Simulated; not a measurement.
# PrCuTi3, r2SCAN: a self-consistent calculation at fixed positions

Program: an electronic-structure code (development build), plane waves with its own PAW datasets. The cell is a known structure type with other elements put in, then strained and with its atoms displaced. It was generated, and needn't be a real material.

## Input

Lengths are in Å, energies in eV and positions fractional. Keys for the starting density, mixing and convergence are left out.

```yaml
crystal:
  lattice:
    - [0.062717, 4.134191, -0.15884]
    - [4.275179, 0.062717, 0.10493]
    - [2.038209, 2.296362, -5.039829]
  atoms:
    - { symbol: Pr, position: [0.179031, 0.161945, 0.688002] }
    - { symbol: Cu, position: [0.533777, 0.540468, 0.93734] }
    - { symbol: Ti, position: [0.901941, 0.400012, 0.211122] }
    - { symbol: Ti, position: [0.410383, 0.905332, 0.194394] }
    - { symbol: Ti, position: [0.738415, 0.800775, 0.498889] }
kpoints:
  mp_grid: { grid: [5, 5, 4], shift: [0.5, 0.5, 0.5] }
magnetization:
  spin_polarized: false
scf:
  occupations: { method: fermi_dirac }
  lower_state_search: standard
hamiltonian:
  pseudopotentials: { kind: paw }
  xc: r2scan
basis:
  ecutwfc: 500
```

## Result

- Free energy: -21090.3407 eV per cell, -4218.0681 eV per atom (its zero depends on the PAW datasets)
- Energy extrapolated to zero smearing: -21090.1679 eV per cell
- Valence electrons: 68
- k-points at the start of the run: 50
- Spin: not polarised

Electrons near each atom are the smooth valence density's integral over a sphere (radii in Å: Pr 1.40, Cu 1.40, Ti 1.40). The spheres may overlap, only waves up to 11 Å⁻¹ are summed, and the values aren't ionic charges.

| Atom | Electrons |
|---|---|
| Pr 1 | 10.55 |
| Cu 2 | 19.07 |
| Ti 3 | 11.11 |
| Ti 4 | 11.06 |
| Ti 5 | 11.36 |

Long-wave Fourier components of the smooth valence density, as its integral over the cell times exp(-iG·r), in electrons:

| h k l | d, Å | Re | Im |
|---|---|---|---|
| 0 0 1 | 4.997 | 8.08 | -3.69 |
| 0 1 0 | 4.003 | -8.62 | 5.62 |
| 1 0 1 | 3.922 | -10.3 | -6.35 |
| 0 1 1 | 3.854 | -13.8 | -3.90 |
| 1 0 0 | 3.710 | -13.3 | 5.63 |
| 1 1 1 | 3.016 | 12.6 | -2.74 |
| 1 -1 0 | 2.918 | 12.0 | 3.06 |
| 1 0 2 | 2.697 | -17.5 | 1.07 |
| 0 1 -1 | 2.696 | -16.9 | 1.62 |
| 1 -1 1 | 2.627 | 1.66 | 19.9 |
| 1 1 2 | 2.606 | 2.84 | 22.5 |
| 0 1 2 | 2.562 | -12.8 | -0.18 |
| 1 1 0 | 2.559 | -0.97 | -19.7 |
| 0 0 2 | 2.498 | 2.41 | -0.16 |

This state isn't known to be the ground state.
